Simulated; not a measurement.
# K2O4Cr2, PBE +U: a self-consistent calculation at fixed positions

Program: an electronic-structure code (development build), plane waves with its own PAW datasets. The cell matches entry 1534559 of the Crystallography Open Database, at 1.036 times its volume per atom.

## Input

Lengths are in Å, energies in eV and positions fractional. Keys for the starting density, mixing and convergence are left out.

```yaml
crystal:
  lattice:
    - [3.07981779, 1.77814093, 12.06754322]
    - [-1.53990889, 0.88907047, 6.03377161]
    - [0.0, -1.77814093, 6.03377161]
  atoms:
    - { symbol: K, position: [0.0, 0.0, 0.0] }
    - { symbol: K, position: [0.5, 0.0, 0.0] }
    - { symbol: O, position: [0.11205, 0.2241, 0.2241] }
    - { symbol: O, position: [0.61205, 0.2241, 0.2241] }
    - { symbol: O, position: [0.38795, 0.7759, 0.7759] }
    - { symbol: O, position: [0.88795, 0.7759, 0.7759] }
    - { symbol: Cr, position: [0.25, 0.5, 0.5], spin: 3.0 }
    - { symbol: Cr, position: [0.75, 0.5, 0.5], spin: -3.0 }
kpoints:
  mp_grid: { grid: [4, 7, 7], shift: [0.0, 0.5, 0.5] }
magnetization:
  spin_polarized: true
scf:
  occupations: { method: fermi_dirac }
hamiltonian:
  pseudopotentials: { kind: paw }
  xc: pbe
  hubbard:
    projectors: all-electron-ortho-atomic
    sites: [{ species: Cr, l: d, u_eff: 2.14 }]
basis:
  ecutwfc: 420
```

## Result

- Free energy: -12102.5991 eV per cell, -1512.8249 eV per atom (its zero depends on the PAW datasets)
- Energy extrapolated to zero smearing: -12102.5991 eV per cell
- Valence electrons: 70
- k-points at the start of the run: 60
- Spin: collinear
- Total spin moment of the cell: about 0.0 μB

Electrons near each atom are the smooth valence density's integral over a sphere (radii in Å: K 1.40, O 0.95, Cr 1.40). The spheres may overlap, only waves up to 11 Å⁻¹ are summed, and the values aren't ionic charges. The spin moments are the program's own, from other spheres that don't overlap.

| Atom | Electrons | Spin moment, μB |
|---|---|---|
| K 1 | 7.97 | 0.00 |
| K 2 | 7.97 | 0.00 |
| O 3 | 5.70 | -0.01 |
| O 4 | 5.70 | 0.01 |
| O 5 | 5.70 | -0.01 |
| O 6 | 5.70 | 0.01 |
| Cr 7 | 13.67 | 2.49 |
| Cr 8 | 13.67 | -2.49 |

Long-wave Fourier components of the smooth valence density, as its integral over the cell times exp(-iG·r), in electrons:

| h k l | d, Å | Re | Im |
|---|---|---|---|
| 2 1 1 | 6.034 | -20.4 | 0.00 |
| 4 2 2 | 3.017 | 18.3 | 0.00 |
| 0 0 1 | 2.639 | -5.43 | 0.00 |
| 0 1 0 | 2.639 | -5.43 | 0.00 |
| 2 0 0 | 2.639 | -5.44 | 0.00 |
| 2 0 1 | 2.558 | 9.95 | 0.00 |
| 2 1 0 | 2.558 | 9.95 | 0.00 |
| 0 1 1 | 2.558 | 9.96 | 0.00 |
| 2 2 1 | 2.298 | 34.2 | 0.00 |
| 2 1 2 | 2.298 | 34.2 | 0.00 |
| 4 1 1 | 2.298 | 34.2 | 0.00 |
| 4 2 1 | 2.147 | 1.98 | 0.00 |
| 4 1 2 | 2.147 | 1.98 | 0.00 |
| 2 2 2 | 2.147 | 1.97 | 0.00 |

This state isn't known to be the ground state.
